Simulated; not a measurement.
# K2O4, r2SCAN50: a self-consistent calculation at fixed positions

Program: an electronic-structure code (development build), plane waves with its own PAW datasets. The cell is a known structure type with other elements put in, at an estimated volume. It was generated, and needn't be a real material.

## Input

Lengths are in Å, energies in eV and positions fractional. Keys for the starting density, mixing and convergence are left out.

```yaml
crystal:
  lattice:
    - [4.875755, 0.0, 0.0]
    - [0.0, 6.34077, 0.0]
    - [0.0, 0.0, 3.937229]
  atoms:
    - { symbol: K, position: [0.0, 0.0, 0.0] }
    - { symbol: K, position: [0.5, 0.5, 0.5] }
    - { symbol: O, position: [0.12, 0.43, 0.0] }
    - { symbol: O, position: [0.88, 0.57, 0.0] }
    - { symbol: O, position: [0.62, 0.07, 0.5] }
    - { symbol: O, position: [0.38, 0.93, 0.5] }
kpoints:
  mp_grid: { grid: [3, 2, 3], shift: [0, 0, 0] }
magnetization:
  spin_polarized: false
scf:
  occupations: { method: fermi_dirac, width: 0.1096 }
hamiltonian:
  pseudopotentials: { kind: paw }
  xc: r2scan50
basis:
  ecutwfc: 500
```

## Result

The hybrid ran on the mesh above. Its free energy and density were then corrected to a 4×3×5 mesh, by adding the change that an r2SCAN run showed between the two meshes.

- Free energy: -5345.4475 eV per cell, -890.9079 eV per atom (its zero depends on the PAW datasets)
- Valence electrons: 42
- k-points at the start of the run: 8
- Spin: not polarised

Electrons near each atom are the smooth valence density's integral over a sphere (radii in Å: K 1.40, O 0.95). The spheres may overlap, only waves up to 11 Å⁻¹ are summed, and the values aren't ionic charges.

| Atom | Electrons |
|---|---|
| K 1 | 7.84 |
| K 2 | 7.84 |
| O 3 | 5.54 |
| O 4 | 5.54 |
| O 5 | 5.54 |
| O 6 | 5.54 |

Long-wave Fourier components of the smooth valence density, as the integral over the cell of the density times exp(-iG·r), in electrons:

| h k l | d, Å | Re | Im |
|---|---|---|---|
| 1 1 0 | 3.865 | -0.78 | 0.00 |
| 1 -1 0 | 3.865 | -0.78 | 0.00 |
| 0 1 1 | 3.345 | -5.76 | 0.00 |
| 0 1 -1 | 3.345 | -5.76 | 0.00 |
| 0 2 0 | 3.170 | 22.0 | 0.00 |
| 1 0 1 | 3.063 | 23.2 | 0.00 |
| 1 0 -1 | 3.063 | 23.2 | 0.00 |
| 1 1 1 | 2.758 | -4.78 | 0.00 |
| 1 1 -1 | 2.758 | -4.78 | 0.00 |
| 1 -1 1 | 2.758 | 4.78 | 0.00 |
| 1 -1 -1 | 2.758 | 4.78 | 0.00 |
| 1 2 0 | 2.658 | 8.41 | 0.00 |
| 1 -2 0 | 2.658 | -8.41 | 0.00 |
| 2 0 0 | 2.438 | 8.66 | 0.00 |

This state isn't known to be the ground state.
